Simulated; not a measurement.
# O6NdNbBa2, PBEsol: a self-consistent calculation at fixed positions

Program: an electronic-structure code (development build), plane waves with its own PAW datasets. The cell is strained, with displaced atoms. It was generated, and needn't be a real material.

## Input

Lengths are in Å, energies in eV and positions fractional. Keys for the starting density, mixing and convergence are left out.

```yaml
crystal:
  lattice:
    - [2.987815, 3.00167, 4.180153]
    - [2.956174, -2.968231, 4.178931]
    - [3.048325, 3.000048, -4.20796]
  atoms:
    - { symbol: O, position: [0.30293, 0.950051, 0.200197] }
    - { symbol: O, position: [0.248213, 0.515468, 0.809268] }
    - { symbol: O, position: [0.705487, 0.056297, 0.823656] }
    - { symbol: O, position: [0.766927, 0.478722, 0.201016] }
    - { symbol: Nd, position: [0.983448, 0.51079, 0.511816] }
    - { symbol: O, position: [0.279505, 0.553429, 0.279658] }
    - { symbol: O, position: [0.723143, 0.462908, 0.738374] }
    - { symbol: Nb, position: [0.491254, 0.493834, 0.991496] }
    - { symbol: Ba, position: [0.752682, 0.972233, 0.244026] }
    - { symbol: Ba, position: [0.236814, 0.014274, 0.752099] }
kpoints:
  mp_grid: { grid: [4, 4, 4], shift: [0.5, 0.5, 0.0] }
magnetization:
  spin_polarized: false
scf:
  occupations: { method: fermi_dirac, width: 0.0155 }
  lower_state_search: "off"
hamiltonian:
  pseudopotentials: { kind: paw }
  xc: pbesol
basis:
  ecutwfc: 420
```

## Result

- Free energy: -26834.0565 eV per cell, -2683.4056 eV per atom (its zero depends on the PAW datasets)
- Energy extrapolated to zero smearing: -26834.0367 eV per cell
- Valence electrons: 83
- k-points at the start of the run: 32
- Spin: not polarised

Electrons near each atom are the smooth valence density's integral over a sphere (radii in Å: O 0.95, Nd 1.40, Nb 1.40, Ba 1.40). The spheres may overlap, only waves up to 11 Å⁻¹ are summed, and the values aren't ionic charges.

| Atom | Electrons |
|---|---|
| O 1 | 5.71 |
| O 2 | 5.78 |
| O 3 | 5.76 |
| O 4 | 5.68 |
| Nd 5 | 11.73 |
| O 6 | 5.73 |
| O 7 | 5.74 |
| Nb 8 | 12.90 |
| Ba 9 | 7.38 |
| Ba 10 | 7.38 |

Long-wave Fourier components of the smooth valence density, as its integral over the cell times exp(-iG·r), in electrons:

| h k l | d, Å | Re | Im |
|---|---|---|---|
| 0 0 1 | 4.910 | 6.34 | 0.82 |
| 1 0 0 | 4.865 | -3.59 | 0.62 |
| 0 1 -1 | 4.862 | -4.46 | 0.03 |
| 1 1 0 | 4.854 | 4.33 | 0.06 |
| 1 0 1 | 4.256 | -17.4 | 0.18 |
| 0 1 0 | 4.211 | -17.7 | 0.88 |
| 1 1 -1 | 4.194 | 17.0 | 1.00 |
| 1 1 1 | 3.002 | 10.8 | 1.98 |
| 0 1 -2 | 2.999 | -11.5 | -0.06 |
| 1 -1 1 | 2.985 | 11.3 | 2.61 |
| 1 0 -1 | 2.985 | -12.2 | -0.41 |
| 2 1 0 | 2.975 | -12.1 | -3.20 |
| 1 2 -1 | 2.959 | -12.1 | -2.00 |
| 1 0 2 | 2.572 | 4.28 | -1.51 |

This state isn't known to be the ground state.
